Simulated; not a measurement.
# Ti2Ge2Nd2, PBE: a self-consistent calculation at fixed positions

Program: an electronic-structure code (development build), plane waves with its own PAW datasets. The cell is disordered. It was generated, and needn't be a real material.

## Input

Lengths are in Å, energies in eV and positions fractional. Keys for the starting density, mixing and convergence are left out.

```yaml
crystal:
  lattice:
    - [6.216189, -0.464746, 0.564863]
    - [0.285552, 4.812293, 0.40663]
    - [-0.862658, -0.110603, 4.413579]
  atoms:
    - { symbol: Ti, position: [0.510316, 0.943387, 0.836231] }
    - { symbol: Ti, position: [0.2682, 0.684722, 0.373384] }
    - { symbol: Ge, position: [0.029049, 0.265923, 0.303561] }
    - { symbol: Ge, position: [0.382448, 0.185561, 0.264015] }
    - { symbol: Nd, position: [0.705178, 0.459943, 0.585438] }
    - { symbol: Nd, position: [0.017866, 0.941892, 0.826455] }
kpoints:
  mp_grid: { grid: [3, 4, 4], shift: [0.0, 0.5, 0.0] }
magnetization:
  spin_polarized: false
scf:
  occupations: { method: fermi_dirac }
  lower_state_search: "off"
hamiltonian:
  pseudopotentials: { kind: paw }
  xc: pbe
basis:
  ecutwfc: 420
```

## Result

- Free energy: -28246.8240 eV per cell, -4707.8040 eV per atom (its zero depends on the PAW datasets)
- Energy extrapolated to zero smearing: -28246.3003 eV per cell
- Valence electrons: 80
- k-points at the start of the run: 24
- Spin: not polarised

Electrons near each atom are the smooth valence density's integral over a sphere (radii in Å: Ti 1.40, Ge 1.40, Nd 1.40). The spheres may overlap, only waves up to 11 Å⁻¹ are summed, and the values aren't ionic charges.

| Atom | Electrons |
|---|---|
| Ti 1 | 10.89 |
| Ti 2 | 11.04 |
| Ge 3 | 13.36 |
| Ge 4 | 13.39 |
| Nd 5 | 11.78 |
| Nd 6 | 11.79 |

Long-wave Fourier components of the smooth valence density, as its integral over the cell times exp(-iG·r), in electrons:

| h k l | d, Å | Re | Im |
|---|---|---|---|
| 1 0 0 | 6.228 | -0.40 | -10.9 |
| 0 1 0 | 4.833 | 8.39 | -9.51 |
| 0 0 1 | 4.471 | -10.5 | -7.82 |
| 1 -1 0 | 3.824 | -3.07 | -3.86 |
| 1 0 -1 | 3.817 | 18.4 | 2.63 |
| 1 1 0 | 3.812 | -0.41 | -11.1 |
| 1 0 1 | 3.471 | -18.8 | -2.29 |
| 0 1 1 | 3.360 | -2.27 | 11.5 |
| 0 1 -1 | 3.209 | 32.2 | -4.46 |
| 2 0 0 | 3.114 | 11.2 | 2.07 |
| 1 -1 -1 | 3.057 | -3.04 | 0.63 |
| 1 1 -1 | 2.937 | -6.59 | -1.98 |
| 1 1 1 | 2.866 | -6.54 | 12.8 |
| 1 -1 1 | 2.775 | 8.07 | 0.34 |

This state isn't known to be the ground state.
